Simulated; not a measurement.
# Ge10Gd2, PBE: a self-consistent calculation at fixed positions

Program: an electronic-structure code (development build), plane waves with its own PAW datasets. The cell is a known structure type with other elements put in, then strained and with its atoms displaced. It was generated, and needn't be a real material.

## Input

Lengths are in Å, energies in eV and positions fractional. Keys for the starting density, mixing and convergence are left out.

```yaml
crystal:
  lattice:
    - [4.940012, 0.057607, 0.037934]
    - [0.11042, 9.612735, 0.076319]
    - [-1.132107, 0.028673, 5.227547]
  atoms:
    - { symbol: Ge, position: [0.292533, 0.25246, 0.902147] }
    - { symbol: Ge, position: [0.729774, 0.751723, 0.120053] }
    - { symbol: Ge, position: [0.374923, 0.59081, 0.042157] }
    - { symbol: Ge, position: [0.598718, 0.087669, 0.978447] }
    - { symbol: Ge, position: [0.606406, 0.420438, 0.936289] }
    - { symbol: Ge, position: [0.382545, 0.919472, 0.020056] }
    - { symbol: Ge, position: [0.265408, 0.54162, 0.394942] }
    - { symbol: Ge, position: [0.700611, 0.030685, 0.61239] }
    - { symbol: Ge, position: [0.718175, 0.464103, 0.619271] }
    - { symbol: Ge, position: [0.296584, 0.97383, 0.419475] }
    - { symbol: Gd, position: [0.995136, 0.261661, 0.350751] }
    - { symbol: Gd, position: [0.980614, 0.747129, 0.655796] }
kpoints:
  mp_grid: { grid: [4, 2, 4], shift: [0.0, 0.5, 0.0] }
magnetization:
  spin_polarized: false
scf:
  occupations: { method: fermi_dirac }
  lower_state_search: "off"
hamiltonian:
  pseudopotentials: { kind: paw }
  xc: pbe
basis:
  ecutwfc: 420
```

## Result

- Free energy: -61589.8653 eV per cell, -5132.4888 eV per atom (its zero depends on the PAW datasets)
- Energy extrapolated to zero smearing: -61588.9976 eV per cell
- Valence electrons: 176
- k-points at the start of the run: 16
- Spin: not polarised

Electrons near each atom are the smooth valence density's integral over a sphere (radii in Å: Ge 1.40, Gd 1.40). The spheres may overlap, only waves up to 11 Å⁻¹ are summed, and the values aren't ionic charges.

| Atom | Electrons |
|---|---|
| Ge 1 | 13.28 |
| Ge 2 | 13.09 |
| Ge 3 | 13.63 |
| Ge 4 | 13.94 |
| Ge 5 | 14.01 |
| Ge 6 | 13.66 |
| Ge 7 | 13.23 |
| Ge 8 | 13.33 |
| Ge 9 | 13.54 |
| Ge 10 | 13.21 |
| Gd 11 | 15.91 |
| Gd 12 | 15.91 |

Long-wave Fourier components of the smooth valence density, as its integral over the cell times exp(-iG·r), in electrons:

| h k l | d, Å | Re | Im |
|---|---|---|---|
| 0 1 0 | 9.610 | -1.14 | 0.44 |
| 0 0 1 | 5.236 | 10.7 | 3.54 |
| 1 0 0 | 4.835 | -23.1 | 0.13 |
| 0 2 0 | 4.805 | 14.4 | -0.53 |
| 0 1 1 | 4.628 | 3.81 | -0.49 |
| 0 1 -1 | 4.567 | -3.38 | -0.63 |
| 1 1 0 | 4.365 | -4.49 | 2.33 |
| 1 -1 0 | 4.275 | -6.02 | -2.89 |
| 1 0 -1 | 3.981 | -23.1 | 1.41 |
| 1 1 -1 | 3.690 | 16.4 | 0.53 |
| 1 -1 -1 | 3.665 | -20.6 | -2.94 |
| 0 2 1 | 3.568 | -17.4 | 3.10 |
| 0 2 -1 | 3.513 | -9.31 | -5.21 |
| 1 2 0 | 3.453 | -46.6 | -0.76 |

This state isn't known to be the ground state.
